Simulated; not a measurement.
# CrSr2, a composed functional: a self-consistent calculation at fixed positions

Program: an electronic-structure code (development build), plane waves with its own PAW datasets. The cell is a known structure type with other elements put in, at an estimated volume. It was generated, and needn't be a real material.

## Input

Lengths are in Å, energies in eV and positions fractional. Keys for the starting density, mixing and convergence are left out.

```yaml
crystal:
  lattice:
    - [0.0, 3.360495, 3.360495]
    - [3.360495, 0.0, 3.360495]
    - [3.360495, 3.360495, 0.0]
  atoms:
    - { symbol: Cr, position: [0.0, 0.0, 0.0] }
    - { symbol: Sr, position: [0.25, 0.25, 0.25] }
    - { symbol: Sr, position: [0.75, 0.75, 0.75] }
kpoints:
  mp_grid: { grid: [5, 5, 5], shift: [0.0, 0.0, 0.0] }
magnetization:
  spin_polarized: false
scf:
  occupations: { method: fermi_dirac }
  lower_state_search: "off"
hamiltonian:
  pseudopotentials: { kind: paw }
  xc: { exchange: r2scan, correlation: pbesol }
basis:
  ecutwfc: 500
```

## Result

- Free energy: -10503.5529 eV per cell, -3501.1843 eV per atom (its zero depends on the PAW datasets)
- Energy extrapolated to zero smearing: -10503.4379 eV per cell
- Valence electrons: 34
- k-points at the start of the run: 10
- Spin: not polarised

Electrons near each atom are the smooth valence density's integral over a sphere (radii in Å: Cr 1.40, Sr 1.40). The spheres may overlap, only waves up to 11 Å⁻¹ are summed, and the values aren't ionic charges.

| Atom | Electrons |
|---|---|
| Cr 1 | 13.38 |
| Sr 2 | 8.30 |
| Sr 3 | 8.30 |

Long-wave Fourier components of the smooth valence density, as its integral over the cell times exp(-iG·r), in electrons:

| h k l | d, Å | Re | Im |
|---|---|---|---|
| 0 0 1 | 3.880 | 10.9 | 0.00 |
| 0 1 0 | 3.880 | 10.9 | 0.00 |
| 1 0 0 | 3.880 | 10.9 | 0.00 |
| 1 1 1 | 3.880 | 10.9 | 0.00 |
| 0 1 1 | 3.361 | -0.28 | 0.00 |
| 1 0 1 | 3.361 | -0.28 | 0.00 |
| 1 1 0 | 3.361 | -0.28 | 0.00 |
| 0 1 -1 | 2.376 | 14.4 | 0.00 |
| 1 0 -1 | 2.376 | 14.4 | 0.00 |
| 1 1 2 | 2.376 | 14.4 | 0.00 |
| 1 2 1 | 2.376 | 14.4 | 0.00 |
| 1 -1 0 | 2.376 | 14.4 | 0.00 |
| 2 1 1 | 2.376 | 14.4 | 0.00 |
| 0 1 2 | 2.026 | 6.73 | 0.00 |

A later search on this cell and these settings reached a state 15 meV per atom lower, so the state above isn't the ground state.
